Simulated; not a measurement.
# Na6Al2P4, PBE: a self-consistent calculation at fixed positions

Program: an electronic-structure code (development build), plane waves with its own PAW datasets. The cell is a slab in vacuum. It was generated, and needn't be a real material.

## Input

Lengths are in Å, energies in eV and positions fractional. Keys for the starting density, mixing and convergence are left out.

```yaml
crystal:
  lattice:
    - [6.593503, 0.0, 0.0]
    - [3.915871, 11.386703, 0.0]
    - [0.0, 0.0, 19.46104658]
  atoms:
    - { symbol: Na, position: [0.648181, 0.802714, 0.48110631] }
    - { symbol: Na, position: [0.491368, 0.04794, 0.41394845] }
    - { symbol: Al, position: [0.064518, 0.801862, 0.475043] }
    - { symbol: Al, position: [0.192857, 0.589867, 0.56280668] }
    - { symbol: P, position: [0.189178, 0.013227, 0.48838544] }
    - { symbol: P, position: [0.121698, 0.406308, 0.5527331] }
    - { symbol: P, position: [0.421568, 0.635785, 0.46641936] }
    - { symbol: P, position: [0.687587, 0.242204, 0.41208982] }
    - { symbol: Na, position: [0.254705, 0.138695, 0.58791018] }
    - { symbol: Na, position: [0.050182, 0.293165, 0.4715715] }
    - { symbol: Na, position: [0.781314, 0.062391, 0.53626351] }
    - { symbol: Na, position: [0.504056, 0.357302, 0.51379632] }
kpoints:
  mp_grid: { grid: [3, 2, 1], shift: [0.0, 0.0, 0.0] }
magnetization:
  spin_polarized: false
scf:
  occupations: { method: fermi_dirac }
hamiltonian:
  pseudopotentials: { kind: paw }
  xc: pbe
basis:
  ecutwfc: 420
```

## Result

- Free energy: -13010.7698 eV per cell, -1084.2308 eV per atom (its zero depends on the PAW datasets)
- Energy extrapolated to zero smearing: -13010.6359 eV per cell
- Valence electrons: 80
- k-points at the start of the run: 4
- Spin: not polarised

Electrons near each atom are the smooth valence density's integral over a sphere (radii in Å: Na 1.40, Al 1.40, P 1.39). The spheres may overlap, only waves up to 11 Å⁻¹ are summed, and the values aren't ionic charges.

| Atom | Electrons |
|---|---|
| Na 1 | 8.28 |
| Na 2 | 8.29 |
| Al 3 | 1.76 |
| Al 4 | 1.81 |
| P 5 | 4.20 |
| P 6 | 4.36 |
| P 7 | 4.17 |
| P 8 | 4.04 |
| Na 9 | 8.29 |
| Na 10 | 8.48 |
| Na 11 | 8.26 |
| Na 12 | 8.47 |

Long-wave Fourier components of the smooth valence density, as the integral over the cell of the density times exp(-iG·r), in electrons:

| h k l | d, Å | Re | Im |
|---|---|---|---|
| 0 0 1 | 19.461 | -74.4 | -1.61 |
| 0 1 0 | 11.387 | 13.2 | -19.8 |
| 0 1 1 | 9.828 | -9.72 | 15.4 |
| 0 1 -1 | 9.828 | -13.3 | 19.5 |
| 0 0 2 | 9.730 | 59.4 | 2.63 |
| 0 1 2 | 7.397 | 3.29 | -8.36 |
| 0 1 -2 | 7.397 | 10.6 | -14.7 |
| 0 0 3 | 6.487 | -40.2 | -2.82 |
| 1 1 0 | 6.418 | -10.1 | 1.20 |
| 1 0 0 | 6.235 | -9.90 | -3.93 |
| 1 1 1 | 6.096 | 8.41 | -1.60 |
| 1 1 -1 | 6.096 | 8.85 | -0.59 |
| 1 0 1 | 5.938 | 14.1 | 8.15 |
| 1 0 -1 | 5.938 | 3.47 | -2.32 |

This state isn't known to be the ground state.
